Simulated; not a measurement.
# GdHg, PBE: a self-consistent calculation at fixed positions

Program: an electronic-structure code (development build), plane waves with its own PAW datasets. The cell is strained, with displaced atoms. It was generated, and needn't be a real material.

## Input

Lengths are in Å, energies in eV and positions fractional. Keys for the starting density, mixing and convergence are left out.

```yaml
crystal:
  lattice:
    - [3.723179, -0.007621, -0.004364]
    - [-0.007621, 3.740593, 0.032248]
    - [-0.004364, 0.032248, 3.752032]
  atoms:
    - { symbol: Gd, position: [0.979551, 0.02202, 0.99701] }
    - { symbol: Hg, position: [0.527012, 0.48833, 0.506077] }
kpoints:
  mp_grid: { grid: [5, 5, 5], shift: [0.5, 0.5, 0.5] }
magnetization:
  spin_polarized: false
scf:
  occupations: { method: fermi_dirac }
  lower_state_search: "off"
hamiltonian:
  pseudopotentials: { kind: paw }
  xc: pbe
basis:
  ecutwfc: 420
```

## Result

- Free energy: -23139.7820 eV per cell, -11569.8910 eV per atom (its zero depends on the PAW datasets)
- Energy extrapolated to zero smearing: -23139.3589 eV per cell
- Valence electrons: 38
- k-points at the start of the run: 63
- Spin: not polarised

Electrons near each atom are the smooth valence density's integral over a sphere (radii in Å: Gd 1.40, Hg 1.40). The spheres may overlap, only waves up to 11 Å⁻¹ are summed, and the values aren't ionic charges.

| Atom | Electrons |
|---|---|
| Gd 1 | 15.85 |
| Hg 2 | 18.69 |

Long-wave Fourier components of the smooth valence density, as the integral over the cell of the density times exp(-iG·r), in electrons:

| h k l | d, Å | Re | Im |
|---|---|---|---|
| 0 0 1 | 3.752 | -2.26 | 0.80 |
| 0 1 0 | 3.740 | -2.35 | -2.79 |
| 1 0 0 | 3.723 | -2.16 | 4.07 |
| 0 1 1 | 2.672 | 20.6 | -0.74 |
| 1 0 -1 | 2.646 | 20.3 | -0.43 |
| 1 -1 0 | 2.644 | 19.8 | -0.20 |
| 1 0 1 | 2.640 | 20.1 | -0.91 |
| 1 1 0 | 2.633 | 20.3 | -1.15 |
| 0 1 -1 | 2.626 | 20.1 | -0.23 |
| 1 -1 -1 | 2.175 | -1.16 | 3.64 |
| 1 1 1 | 2.166 | -1.03 | 1.23 |
| 1 -1 1 | 2.147 | -1.05 | 4.48 |
| 1 1 -1 | 2.145 | -1.08 | 0.28 |
| 0 0 2 | 1.876 | 12.9 | -0.31 |

This state isn't known to be the ground state. Spin polarisation was switched off, and a magnetic state may lie much lower.
